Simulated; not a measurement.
# Ag3BO3, a composed functional: a self-consistent calculation at fixed positions

Program: an electronic-structure code (development build), plane waves with its own PAW datasets. The cell matches entry 1509905 of the Crystallography Open Database, at 1.029 times its volume per atom.

## Input

Lengths are in Å, energies in eV and positions fractional. Keys for the starting density, mixing and convergence are left out.

```yaml
crystal:
  lattice:
    - [4.984374, 2.87773, 1.13793]
    - [-4.984374, 2.87773, 1.13793]
    - [0.0, -5.755461, 1.13793]
  atoms:
    - { symbol: Ag, position: [0.5005, 0.4995, 0.0] }
    - { symbol: Ag, position: [0.0, 0.5005, 0.4995] }
    - { symbol: Ag, position: [0.4995, 0.0, 0.5005] }
    - { symbol: B, position: [0.0, 0.0, 0.0] }
    - { symbol: O, position: [0.862, 0.138, 0.0] }
    - { symbol: O, position: [0.0, 0.862, 0.138] }
    - { symbol: O, position: [0.138, 0.0, 0.862] }
kpoints:
  mp_grid: { grid: [6, 6, 6], shift: [0.0, 0.0, 0.0] }
magnetization:
  spin_polarized: false
scf:
  occupations: { method: cold, width: 0.1908 }
  lower_state_search: "off"
hamiltonian:
  pseudopotentials: { kind: paw }
  xc: { exchange: { rpw86: 0.46, b88: 0.54 }, correlation: lda }
basis:
  ecutwfc: 420
```

## Result

- Free energy: -24921.2131 eV per cell, -3560.1733 eV per atom (its zero depends on the PAW datasets)
- Energy extrapolated to zero smearing: -24921.2263 eV per cell
- Valence electrons: 78
- k-points at the start of the run: 32
- Spin: not polarised

Electrons near each atom are the smooth valence density's integral over a sphere (radii in Å: Ag 1.40, B 1.15, O 0.95). The spheres may overlap, only waves up to 11 Å⁻¹ are summed, and the values aren't ionic charges.

| Atom | Electrons |
|---|---|
| Ag 1 | 18.01 |
| Ag 2 | 18.01 |
| Ag 3 | 18.01 |
| B 4 | 5.33 |
| O 5 | 5.87 |
| O 6 | 5.87 |
| O 7 | 5.87 |

Long-wave Fourier components of the smooth valence density, as its integral over the cell times exp(-iG·r), in electrons:

| h k l | d, Å | Re | Im |
|---|---|---|---|
| 1 0 -1 | 4.984 | -7.90 | 3.12 |
| 0 1 -1 | 4.984 | -7.90 | -3.12 |
| 1 -1 0 | 4.984 | -7.90 | -3.12 |
| 0 1 0 | 3.175 | -1.14 | 0.00 |
| 1 0 0 | 3.175 | -1.14 | 0.00 |
| 0 0 1 | 3.175 | -1.14 | 0.00 |
| 1 1 -2 | 2.878 | -14.4 | 0.00 |
| 1 -2 1 | 2.878 | -14.4 | 0.00 |
| 2 -1 -1 | 2.878 | -14.4 | 0.00 |
| 1 1 -1 | 2.678 | 38.6 | 0.00 |
| 1 -1 1 | 2.678 | 38.6 | 0.00 |
| 1 -1 -1 | 2.678 | 38.6 | 0.00 |
| 2 0 -2 | 2.492 | 28.4 | 9.04 |
| 0 2 -2 | 2.492 | 28.4 | -9.04 |

This state isn't known to be the ground state.
